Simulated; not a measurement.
# In2Co3S2, PBE: a self-consistent calculation at fixed positions

Program: an electronic-structure code (development build), plane waves with its own PAW datasets. The cell is strained, with displaced atoms. It was generated, and needn't be a real material.

## Input

Lengths are in Å, energies in eV and positions fractional. Keys for the starting density, mixing and convergence are left out.

```yaml
crystal:
  lattice:
    - [0.0424, -2.908707, 4.420044]
    - [2.541403, -1.521302, -4.377768]
    - [2.996857, 1.53383, 4.439866]
  atoms:
    - { symbol: In, position: [0.039668, 0.006727, 0.989697] }
    - { symbol: Co, position: [0.01314, 0.515351, 0.498104] }
    - { symbol: Co, position: [0.529206, 0.995223, 0.487537] }
    - { symbol: Co, position: [0.004086, 0.976392, 0.47836] }
    - { symbol: S, position: [0.709744, 0.274624, 0.816231] }
    - { symbol: S, position: [0.293562, 0.705743, 0.139118] }
    - { symbol: In, position: [0.477256, 0.493038, 0.513387] }
kpoints:
  mp_grid: { grid: [4, 4, 4], shift: [0.0, 0.0, 0.0] }
magnetization:
  spin_polarized: false
scf:
  occupations: { method: fermi_dirac }
  lower_state_search: "off"
hamiltonian:
  pseudopotentials: { kind: paw }
  xc: pbe
basis:
  ecutwfc: 420
```

## Result

- Free energy: -28380.0726 eV per cell, -4054.2961 eV per atom (its zero depends on the PAW datasets)
- Energy extrapolated to zero smearing: -28379.9812 eV per cell
- Valence electrons: 89
- k-points at the start of the run: 36
- Spin: not polarised

Electrons near each atom are the smooth valence density's integral over a sphere (radii in Å: In 1.40, Co 1.39, S 1.32). The spheres may overlap, only waves up to 11 Å⁻¹ are summed, and the values aren't ionic charges.

| Atom | Electrons |
|---|---|
| In 1 | 11.47 |
| Co 2 | 17.35 |
| Co 3 | 17.27 |
| Co 4 | 17.10 |
| S 5 | 5.74 |
| S 6 | 5.59 |
| In 7 | 11.63 |

Long-wave Fourier components of the smooth valence density, as its integral over the cell times exp(-iG·r), in electrons:

| h k l | d, Å | Re | Im |
|---|---|---|---|
| 0 0 1 | 4.568 | -39.9 | -1.25 |
| 1 -1 1 | 4.410 | 13.8 | -2.63 |
| 0 1 0 | 4.298 | 12.7 | 3.07 |
| 1 0 0 | 4.196 | 12.4 | -2.59 |
| 1 0 1 | 3.844 | -2.86 | -4.04 |
| 1 -1 0 | 3.795 | -2.39 | -0.16 |
| 0 1 -1 | 3.698 | -2.79 | -0.31 |
| 1 -1 2 | 2.782 | 5.39 | 1.22 |
| 0 1 1 | 2.763 | 5.50 | -5.18 |
| 1 0 -1 | 2.656 | 3.68 | -0.96 |
| 2 -1 1 | 2.642 | 5.53 | 2.51 |
| 1 -2 1 | 2.641 | 5.63 | -2.03 |
| 1 1 0 | 2.561 | 4.93 | 4.78 |
| 1 0 2 | 2.394 | 8.17 | 1.19 |

This state isn't known to be the ground state.
